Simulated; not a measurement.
# Ag2Se4Al2, a composed functional: a self-consistent calculation at fixed positions

Program: an electronic-structure code (development build), plane waves with its own PAW datasets. The cell matches entry 1509160 of the Crystallography Open Database, at 0.976 times its volume per atom.

## Input

Lengths are in Å, energies in eV and positions fractional. Keys for the starting density, mixing and convergence are left out.

```yaml
crystal:
  lattice:
    - [0.0, 5.90782, 0.0]
    - [5.90782, 0.0, 0.0]
    - [2.95391, 2.95391, -5.33152]
  atoms:
    - { symbol: Ag, position: [0.0, 0.0, 0.0] }
    - { symbol: Ag, position: [0.75, 0.25, 0.5] }
    - { symbol: Se, position: [0.375, 0.395, 0.75] }
    - { symbol: Se, position: [0.605, 0.125, 0.25] }
    - { symbol: Se, position: [0.875, 0.855, 0.75] }
    - { symbol: Se, position: [0.145, 0.625, 0.25] }
    - { symbol: Al, position: [0.5, 0.5, 0.0] }
    - { symbol: Al, position: [0.25, 0.75, 0.5] }
kpoints:
  mp_grid: { grid: [2, 2, 2], shift: [0, 0, 0] }
magnetization:
  spin_polarized: false
scf:
  occupations: { method: fermi_dirac }
hamiltonian:
  pseudopotentials: { kind: paw }
  xc:
    exchange: pbe
    correlation: pbe
    exx: [{ coeff: 0.364, omega: 0.963 }, { coeff: 0.068 }]
basis:
  ecutwfc: 420
```

## Result

The hybrid ran on the mesh above. Its free energy and density were then corrected to a 4×4×4 mesh, by adding the change that a PBE run showed between the two meshes.

- Free energy: -38153.8529 eV per cell, -4769.2316 eV per atom (its zero depends on the PAW datasets)
- Valence electrons: 108
- k-points at the start of the run: 4
- Spin: not polarised

Electrons near each atom are the smooth valence density's integral over a sphere (radii in Å: Ag 1.40, Se 1.40, Al 1.40). The spheres may overlap, only waves up to 11 Å⁻¹ are summed, and the values aren't ionic charges.

| Atom | Electrons |
|---|---|
| Ag 1 | 18.23 |
| Ag 2 | 18.23 |
| Se 3 | 15.23 |
| Se 4 | 15.23 |
| Se 5 | 15.23 |
| Se 6 | 15.23 |
| Al 7 | 2.23 |
| Al 8 | 2.23 |

Long-wave Fourier components of the smooth valence density, as its integral over the cell times exp(-iG·r), in electrons:

| h k l | d, Å | Re | Im |
|---|---|---|---|
| 0 1 0 | 5.168 | 12.3 | -12.3 |
| 0 1 1 | 5.168 | 12.3 | 12.3 |
| 1 0 0 | 5.168 | 12.3 | 12.3 |
| 1 0 1 | 5.168 | 12.3 | -12.3 |
| 1 1 0 | 3.288 | 28.2 | 45.8 |
| 1 1 2 | 3.288 | 28.2 | -45.8 |
| 1 -1 1 | 3.288 | 28.2 | 45.8 |
| 1 -1 -1 | 3.288 | 28.2 | -45.8 |
| 0 1 2 | 3.046 | 14.4 | -14.4 |
| 0 1 -1 | 3.046 | 14.4 | 14.4 |
| 1 0 2 | 3.046 | 14.4 | 14.4 |
| 1 0 -1 | 3.046 | 14.4 | -14.4 |
| 0 2 1 | 2.954 | -16.6 | 0.00 |
| 2 0 1 | 2.954 | -16.6 | 0.00 |

This state isn't known to be the ground state.
